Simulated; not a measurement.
# H6Sb4, r2SCAN: a self-consistent calculation at fixed positions

Program: an electronic-structure code (development build), plane waves with its own PAW datasets. The cell is a known structure type with other elements put in, at an estimated volume. It was generated, and needn't be a real material.

## Input

Lengths are in Å, energies in eV and positions fractional. Keys for the starting density, mixing and convergence are left out.

```yaml
crystal:
  lattice:
    - [5.68305, 0.0, 0.0]
    - [0.0, 5.68305, 0.0]
    - [0.0, 0.0, 5.68305]
  atoms:
    - { symbol: H, position: [0.0, 0.5, 0.5] }
    - { symbol: H, position: [0.0, 0.5, 0.0] }
    - { symbol: H, position: [0.5, 0.0, 0.5] }
    - { symbol: H, position: [0.0, 0.0, 0.5] }
    - { symbol: H, position: [0.5, 0.0, 0.0] }
    - { symbol: H, position: [0.5, 0.5, 0.0] }
    - { symbol: Sb, position: [0.25, 0.25, 0.25] }
    - { symbol: Sb, position: [0.25, 0.75, 0.75] }
    - { symbol: Sb, position: [0.75, 0.75, 0.25] }
    - { symbol: Sb, position: [0.75, 0.25, 0.75] }
kpoints:
  mp_grid: { grid: [3, 3, 3], shift: [0.0, 0.0, 0.0] }
magnetization:
  spin_polarized: false
scf:
  occupations: { method: tetrahedron }
  lower_state_search: "off"
hamiltonian:
  pseudopotentials: { kind: paw }
  xc: r2scan
basis:
  ecutwfc: 500
```

## Result

- Free energy: -26082.4765 eV per cell, -2608.2477 eV per atom (its zero depends on the PAW datasets)
- Valence electrons: 66
- k-points at the start of the run: 4
- Spin: not polarised

Electrons near each atom are the smooth valence density's integral over a sphere (radii in Å: H 0.66, Sb 1.40). The spheres may overlap, only waves up to 11 Å⁻¹ are summed, and the values aren't ionic charges.

| Atom | Electrons |
|---|---|
| H 1 | 0.52 |
| H 2 | 0.52 |
| H 3 | 0.52 |
| H 4 | 0.52 |
| H 5 | 0.52 |
| H 6 | 0.52 |
| Sb 7 | 12.75 |
| Sb 8 | 12.75 |
| Sb 9 | 12.75 |
| Sb 10 | 12.75 |

Long-wave Fourier components of the smooth valence density, as its integral over the cell times exp(-iG·r), in electrons:

| h k l | d, Å | Re | Im |
|---|---|---|---|
| 0 1 1 | 4.019 | -1.56 | 0.00 |
| 0 1 -1 | 4.019 | -1.56 | 0.00 |
| 1 0 1 | 4.019 | -1.56 | 0.00 |
| 1 0 -1 | 4.019 | -1.56 | 0.00 |
| 1 1 0 | 4.019 | -1.56 | 0.00 |
| 1 -1 0 | 4.019 | -1.56 | 0.00 |
| 1 1 1 | 3.281 | 0.00 | 37.6 |
| 1 1 -1 | 3.281 | 0.00 | -37.6 |
| 1 -1 1 | 3.281 | 0.00 | -37.6 |
| 1 -1 -1 | 3.281 | 0.00 | 37.6 |
| 0 0 2 | 2.841 | -29.8 | 0.00 |
| 0 2 0 | 2.841 | -29.8 | 0.00 |
| 2 0 0 | 2.841 | -29.8 | 0.00 |
| 1 1 2 | 2.320 | -1.01 | 0.00 |

This state isn't known to be the ground state.
